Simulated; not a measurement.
# Cu2F6K2, a composed functional +U: a self-consistent calculation at fixed positions

Program: an electronic-structure code (development build), plane waves with its own PAW datasets. The cell is a known structure type with other elements put in, at an estimated volume. It was generated, and needn't be a real material.

## Input

Lengths are in Å, energies in eV and positions fractional. Keys for the starting density, mixing and convergence are left out.

```yaml
crystal:
  lattice:
    - [4.115181, 4.115181, 0.0]
    - [0.0, 4.115181, 4.115181]
    - [4.115181, 0.0, 4.115181]
  atoms:
    - { symbol: Cu, position: [0.25, 0.25, 0.25], spin: 1.0 }
    - { symbol: Cu, position: [0.75, 0.75, 0.75], spin: -1.0 }
    - { symbol: F, position: [0.0, 0.5, 0.5] }
    - { symbol: F, position: [0.5, 0.0, 0.0] }
    - { symbol: F, position: [0.0, 0.5, 0.0] }
    - { symbol: F, position: [0.5, 0.0, 0.5] }
    - { symbol: F, position: [0.0, 0.0, 0.5] }
    - { symbol: F, position: [0.5, 0.5, 0.0] }
    - { symbol: K, position: [0.0, 0.0, 0.0] }
    - { symbol: K, position: [0.5, 0.5, 0.5] }
kpoints:
  mp_grid: { grid: [4, 4, 4], shift: [0.0, 0.0, 0.0] }
magnetization:
  spin_polarized: true
scf:
  occupations: { method: fermi_dirac }
hamiltonian:
  pseudopotentials: { kind: paw }
  xc: { exchange: r2scan, correlation: pbe }
  hubbard:
    projectors: all-electron-ortho-atomic
    sites: [{ species: Cu, l: d, u_eff: 2.95 }]
basis:
  ecutwfc: 500
```

## Result

- Free energy: -21210.1240 eV per cell, -2121.0124 eV per atom (its zero depends on the PAW datasets)
- Energy extrapolated to zero smearing: -21210.1240 eV per cell
- Valence electrons: 98
- k-points at the start of the run: 36 (the crystal's symmetry wasn't imposed)
- Spin: collinear
- Total spin moment of the cell: about 0.0 μB

Electrons near each atom are the smooth valence density's integral over a sphere (radii in Å: Cu 1.40, F 0.96, K 1.40). The spheres may overlap, only waves up to 11 Å⁻¹ are summed, and the values aren't ionic charges. The spin moments are the program's own, from other spheres that don't overlap.

| Atom | Electrons | Spin moment, μB |
|---|---|---|
| Cu 1 | 18.35 | 0.83 |
| Cu 2 | 18.35 | -0.83 |
| F 3 | 6.74 | 0.04 |
| F 4 | 6.74 | 0.04 |
| F 5 | 6.75 | 0.00 |
| F 6 | 6.75 | 0.00 |
| F 7 | 6.74 | -0.04 |
| F 8 | 6.74 | -0.04 |
| K 9 | 7.80 | 0.00 |
| K 10 | 7.80 | 0.00 |

Long-wave Fourier components of the smooth valence density, as the integral over the cell of the density times exp(-iG·r), in electrons:

| h k l | d, Å | Re | Im |
|---|---|---|---|
| 0 1 1 | 4.115 | -31.8 | 0.00 |
| 1 0 1 | 4.115 | -31.7 | 0.00 |
| 1 1 0 | 4.115 | -31.8 | 0.00 |
| 0 1 -1 | 2.910 | 27.2 | 0.00 |
| 1 0 -1 | 2.910 | 27.2 | 0.00 |
| 1 1 2 | 2.910 | 27.2 | 0.00 |
| 1 2 1 | 2.910 | 27.2 | 0.00 |
| 1 -1 0 | 2.910 | 27.2 | 0.00 |
| 2 1 1 | 2.910 | 27.2 | 0.00 |
| 0 1 2 | 2.482 | 0.00 | 0.09 |
| 0 2 1 | 2.482 | 0.00 | 0.09 |
| 1 1 -1 | 2.482 | 0.00 | 0.09 |
| 1 2 0 | 2.482 | 0.00 | -0.09 |
| 1 2 2 | 2.482 | 0.00 | -0.09 |

This state isn't known to be the ground state.
